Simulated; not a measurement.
# Nb2P2S2, r2SCAN: a self-consistent calculation at fixed positions

Program: an electronic-structure code (development build), plane waves with its own PAW datasets. The cell matches entry 4343765 of the Crystallography Open Database, at 1.016 times its volume per atom.

## Input

Lengths are in Å, energies in eV and positions fractional. Keys for the starting density, mixing and convergence are left out.

```yaml
crystal:
  lattice:
    - [0.0, 0.0, 4.749492]
    - [3.455821, 0.0, 0.0]
    - [1.72791, 5.97079, -2.374746]
  atoms:
    - { symbol: Nb, position: [0.6232, 0.8768, 0.2464] }
    - { symbol: Nb, position: [0.3768, 0.1232, 0.7536] }
    - { symbol: P, position: [0.235, 0.5, 0.0] }
    - { symbol: P, position: [0.765, 0.5, 0.0] }
    - { symbol: S, position: [0.212, 0.788, 0.424] }
    - { symbol: S, position: [0.788, 0.212, 0.576] }
kpoints:
  mp_grid: { grid: [4, 5, 3], shift: [0.5, 0.0, 0.5] }
magnetization:
  spin_polarized: false
scf:
  occupations: { method: gaussian, width: 0.0267 }
  lower_state_search: "off"
hamiltonian:
  pseudopotentials: { kind: paw }
  xc: r2scan
basis:
  ecutwfc: 500
```

## Result

- Free energy: -12463.0188 eV per cell, -2077.1698 eV per atom (its zero depends on the PAW datasets)
- Energy extrapolated to zero smearing: -12463.0181 eV per cell
- Valence electrons: 48
- k-points at the start of the run: 30
- Spin: not polarised

Electrons near each atom are the smooth valence density's integral over a sphere (radii in Å: Nb 1.40, P 1.39, S 1.32). The spheres may overlap, only waves up to 11 Å⁻¹ are summed, and the values aren't ionic charges.

| Atom | Electrons |
|---|---|
| Nb 1 | 11.38 |
| Nb 2 | 11.38 |
| P 3 | 4.91 |
| P 4 | 4.91 |
| S 5 | 5.47 |
| S 6 | 5.47 |

Long-wave Fourier components of the smooth valence density, as its integral over the cell times exp(-iG·r), in electrons:

| h k l | d, Å | Re | Im |
|---|---|---|---|
| 0 0 1 | 5.971 | -0.45 | 0.00 |
| 1 0 0 | 4.413 | -10.9 | 0.00 |
| 1 0 -1 | 4.413 | -10.9 | 0.00 |
| 0 1 1 | 3.320 | 7.86 | 0.00 |
| 0 1 0 | 3.320 | 7.86 | 0.00 |
| 1 0 1 | 3.051 | 5.96 | 0.00 |
| 1 0 -2 | 3.051 | 5.96 | 0.00 |
| 0 0 2 | 2.985 | -6.78 | 0.00 |
| 1 1 0 | 2.794 | -8.05 | 0.00 |
| 1 -1 -1 | 2.794 | -8.05 | 0.00 |
| 0 1 2 | 2.610 | -12.6 | 0.00 |
| 0 1 -1 | 2.610 | -12.6 | 0.00 |
| 1 1 1 | 2.531 | -3.75 | 0.00 |
| 1 -1 -2 | 2.531 | -3.75 | 0.00 |

This state isn't known to be the ground state.
